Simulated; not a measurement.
# Eu4Pd4AlIn, PBE: a self-consistent calculation at fixed positions

Program: an electronic-structure code (development build), plane waves with its own PAW datasets. The cell is a crystal's, with a point defect. It was generated, and needn't be a real material.

## Input

Lengths are in Å, energies in eV and positions fractional. Keys for the starting density, mixing and convergence are left out.

```yaml
crystal:
  lattice:
    - [-5.451861, 0.010634, 3.152044]
    - [5.456296, 0.004227, 3.159687]
    - [-0.002576, 8.132737, 3.175023]
  atoms:
    - { symbol: Eu, position: [0.31373, 0.721971, 0.079349] }
    - { symbol: Eu, position: [0.795587, 0.432391, 0.911993] }
    - { symbol: Eu, position: [0.406136, 0.577589, 0.657271] }
    - { symbol: Eu, position: [0.16887, 0.977168, 0.418779] }
    - { symbol: Pd, position: [0.787059, 0.122583, 0.230355] }
    - { symbol: Pd, position: [0.294486, 0.986831, 0.743136] }
    - { symbol: Pd, position: [0.841675, 0.969685, 0.771364] }
    - { symbol: Pd, position: [0.704647, 0.564015, 0.26409] }
    - { symbol: Al, position: [0.062065, 0.033302, 0.005564] }
    - { symbol: In, position: [0.695005, 0.236393, 0.532183] }
kpoints:
  mp_grid: { grid: [4, 4, 3], shift: [0.0, 0.0, 0.0] }
magnetization:
  spin_polarized: false
scf:
  occupations: { method: fermi_dirac }
  lower_state_search: "off"
hamiltonian:
  pseudopotentials: { kind: paw }
  xc: pbe
basis:
  ecutwfc: 420
```

## Result

- Free energy: -69070.5642 eV per cell, -6907.0564 eV per atom (its zero depends on the PAW datasets)
- Energy extrapolated to zero smearing: -69068.7261 eV per cell
- Valence electrons: 156
- k-points at the start of the run: 26
- Spin: not polarised

Electrons near each atom are the smooth valence density's integral over a sphere (radii in Å: Eu 1.40, Pd 1.40, Al 1.40, In 1.40). The spheres may overlap, only waves up to 11 Å⁻¹ are summed, and the values aren't ionic charges.

| Atom | Electrons |
|---|---|
| Eu 1 | 14.66 |
| Eu 2 | 14.67 |
| Eu 3 | 14.66 |
| Eu 4 | 14.64 |
| Pd 5 | 17.12 |
| Pd 6 | 17.44 |
| Pd 7 | 17.19 |
| Pd 8 | 17.10 |
| Al 9 | 1.96 |
| In 10 | 11.62 |

Long-wave Fourier components of the smooth valence density, as its integral over the cell times exp(-iG·r), in electrons:

| h k l | d, Å | Re | Im |
|---|---|---|---|
| 0 0 1 | 8.125 | -2.36 | 8.40 |
| 1 -1 0 | 5.454 | -10.5 | -8.81 |
| 0 1 1 | 5.187 | -14.7 | 22.2 |
| 1 0 1 | 5.183 | 23.9 | 3.04 |
| 0 1 0 | 5.176 | 16.9 | 4.59 |
| 1 0 0 | 5.168 | -4.64 | 18.6 |
| 1 -1 1 | 4.531 | -14.8 | 13.6 |
| 1 -1 -1 | 4.526 | -11.2 | 4.32 |
| 0 0 2 | 4.063 | -31.9 | -2.43 |
| 0 1 2 | 3.854 | -7.83 | 3.29 |
| 1 0 2 | 3.854 | -14.9 | 2.31 |
| 0 1 -1 | 3.841 | -9.41 | -2.43 |
| 1 0 -1 | 3.836 | -10.8 | 9.46 |
| 1 -1 2 | 3.260 | 8.51 | -0.51 |

This state isn't known to be the ground state.
